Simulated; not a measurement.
# GeSi3Ho2, a composed functional: a self-consistent calculation at fixed positions

Program: an electronic-structure code (development build), plane waves with its own PAW datasets. The cell is a crystal's, with a point defect. It was generated, and needn't be a real material.

## Input

Lengths are in Å, energies in eV and positions fractional. Keys for the starting density, mixing and convergence are left out.

```yaml
crystal:
  lattice:
    - [5.774924, 3.257385, 0.182709]
    - [-1.909087, 3.229866, -0.191921]
    - [0.220984, -0.13386, 4.491656]
  atoms:
    - { symbol: Ge, position: [0.161338, 0.471439, 0.470929] }
    - { symbol: Si, position: [0.671637, 0.98936, 0.511348] }
    - { symbol: Si, position: [0.30548, 0.942841, 0.538929] }
    - { symbol: Si, position: [0.874249, 0.433417, 0.504398] }
    - { symbol: Ho, position: [0.007849, 0.038243, 0.019487] }
    - { symbol: Ho, position: [0.536108, 0.563382, 0.024897] }
kpoints:
  mp_grid: { grid: [3, 5, 4], shift: [0.0, 0.5, 0.5] }
magnetization:
  spin_polarized: false
scf:
  occupations: { method: fermi_dirac }
  lower_state_search: "off"
hamiltonian:
  pseudopotentials: { kind: paw }
  xc: { exchange: { slater: 0.37, rpbe: 0.63 }, correlation: lyp }
basis:
  ecutwfc: 420
```

## Result

- Free energy: -28534.1161 eV per cell, -4755.6860 eV per atom (its zero depends on the PAW datasets)
- Energy extrapolated to zero smearing: -28533.5101 eV per cell
- Valence electrons: 68
- k-points at the start of the run: 30
- Spin: not polarised

Electrons near each atom are the smooth valence density's integral over a sphere (radii in Å: Ge 1.40, Si 1.40, Ho 1.40). The spheres may overlap, only waves up to 11 Å⁻¹ are summed, and the values aren't ionic charges.

| Atom | Electrons |
|---|---|
| Ge 1 | 14.11 |
| Si 2 | 3.74 |
| Si 3 | 4.00 |
| Si 4 | 4.35 |
| Ho 5 | 19.18 |
| Ho 6 | 19.04 |

Long-wave Fourier components of the smooth valence density, as its integral over the cell times exp(-iG·r), in electrons:

| h k l | d, Å | Re | Im |
|---|---|---|---|
| 1 0 0 | 6.622 | 6.91 | -5.48 |
| 0 0 1 | 4.469 | 15.0 | -6.03 |
| 1 0 1 | 3.800 | -6.01 | 9.79 |
| 0 1 0 | 3.737 | -8.02 | 0.38 |
| 1 0 -1 | 3.615 | -4.03 | 11.2 |
| 2 0 0 | 3.311 | 20.9 | -15.8 |
| 1 -1 0 | 3.277 | 21.7 | 14.5 |
| 1 1 0 | 3.232 | 17.2 | -6.52 |
| 0 1 -1 | 3.020 | 9.11 | 1.30 |
| 1 -1 1 | 2.800 | 33.0 | -6.92 |
| 0 1 1 | 2.735 | 8.83 | 5.68 |
| 2 0 1 | 2.732 | 26.3 | -2.11 |
| 1 1 -1 | 2.698 | 28.9 | -14.7 |
| 2 0 -1 | 2.595 | 30.0 | 3.53 |

This state isn't known to be the ground state.
